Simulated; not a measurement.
# Li11Cl12, r2SCAN: a self-consistent calculation at fixed positions

Program: an electronic-structure code (development build), plane waves with its own PAW datasets. The cell is a crystal's, with a point defect. It was generated, and needn't be a real material.

## Input

Lengths are in Å, energies in eV and positions fractional. Keys for the starting density, mixing and convergence are left out.

```yaml
crystal:
  lattice:
    - [0.0, 5.17150208, 5.17150208]
    - [5.17150208, 0.0, 5.17150208]
    - [7.75725312, 7.75725312, 0.0]
  atoms:
    - { symbol: Li, position: [0.0, 0.0, 0.333333333] }
    - { symbol: Li, position: [0.0, 0.0, 0.666666667] }
    - { symbol: Li, position: [0.0, 0.5, 0.0] }
    - { symbol: Li, position: [0.0, 0.5, 0.333333333] }
    - { symbol: Li, position: [0.0, 0.5, 0.666666667] }
    - { symbol: Li, position: [0.5, 0.0, 0.0] }
    - { symbol: Li, position: [0.5, 0.0, 0.333333333] }
    - { symbol: Li, position: [0.5, 0.0, 0.666666667] }
    - { symbol: Li, position: [0.5, 0.5, 0.0] }
    - { symbol: Li, position: [0.5, 0.5, 0.333333333] }
    - { symbol: Li, position: [0.5, 0.5, 0.666666667] }
    - { symbol: Cl, position: [0.25, 0.25, 0.166666667] }
    - { symbol: Cl, position: [0.25, 0.25, 0.5] }
    - { symbol: Cl, position: [0.25, 0.25, 0.833333333], spin: 0.1667 }
    - { symbol: Cl, position: [0.25, 0.75, 0.166666667], spin: 0.1667 }
    - { symbol: Cl, position: [0.25, 0.75, 0.5] }
    - { symbol: Cl, position: [0.25, 0.75, 0.833333333], spin: 0.1667 }
    - { symbol: Cl, position: [0.75, 0.25, 0.166666667], spin: 0.1667 }
    - { symbol: Cl, position: [0.75, 0.25, 0.5] }
    - { symbol: Cl, position: [0.75, 0.25, 0.833333333], spin: 0.1667 }
    - { symbol: Cl, position: [0.75, 0.75, 0.166666667], spin: 0.1667 }
    - { symbol: Cl, position: [0.75, 0.75, 0.5] }
    - { symbol: Cl, position: [0.75, 0.75, 0.833333333] }
kpoints:
  mp_grid: { grid: [3, 3, 2], shift: [0.0, 0.0, 0.0] }
magnetization:
  spin_polarized: true
scf:
  occupations: { method: fermi_dirac }
hamiltonian:
  pseudopotentials: { kind: paw }
  xc: r2scan
basis:
  ecutwfc: 500
```

## Result

- Free energy: -15303.1687 eV per cell, -665.3552 eV per atom (its zero depends on the PAW datasets)
- Energy extrapolated to zero smearing: -15303.0251 eV per cell
- Valence electrons: 117
- k-points at the start of the run: 8
- Spin: collinear, with every site's spin moment under 0.01 μB

Electrons near each atom are the smooth valence density's integral over a sphere (radii in Å: Li 1.40, Cl 1.28). The spheres may overlap, only waves up to 11 Å⁻¹ are summed, and the values aren't ionic charges.

| Atom | Electrons |
|---|---|
| Li 1 | 2.59 |
| Li 2 | 2.59 |
| Li 3 | 2.58 |
| Li 4 | 2.59 |
| Li 5 | 2.59 |
| Li 6 | 2.58 |
| Li 7 | 2.59 |
| Li 8 | 2.59 |
| Li 9 | 2.58 |
| Li 10 | 2.60 |
| Li 11 | 2.60 |
| Cl 12 | 6.26 |
| Cl 13 | 6.27 |
| Cl 14 | 6.21 |
| Cl 15 | 6.21 |
| Cl 16 | 6.27 |
| Cl 17 | 6.21 |
| Cl 18 | 6.21 |
| Cl 19 | 6.27 |
| Cl 20 | 6.21 |
| Cl 21 | 6.21 |
| Cl 22 | 6.27 |
| Cl 23 | 6.26 |

Long-wave Fourier components of the smooth valence density, as its integral over the cell times exp(-iG·r), in electrons:

| h k l | d, Å | Re | Im |
|---|---|---|---|
| 0 0 1 | 8.957 | -2.64 | 0.00 |
| 1 1 1 | 6.334 | -2.45 | 0.00 |
| 0 1 0 | 5.971 | -2.42 | 0.00 |
| 0 1 1 | 5.971 | -2.38 | 0.00 |
| 1 0 0 | 5.971 | -2.42 | 0.00 |
| 1 0 1 | 5.971 | -2.38 | 0.00 |
| 1 1 0 | 5.171 | -2.24 | 0.00 |
| 1 1 2 | 5.171 | -2.31 | 0.00 |
| 0 0 2 | 4.479 | -2.20 | 0.00 |
| 0 1 -1 | 4.345 | -2.12 | 0.00 |
| 1 0 2 | 4.345 | -2.08 | 0.00 |
| 1 0 -1 | 4.345 | -2.12 | 0.00 |
| 0 1 2 | 4.345 | -2.08 | 0.00 |
| 1 -1 0 | 3.657 | -1.93 | 0.00 |

This state isn't known to be the ground state.
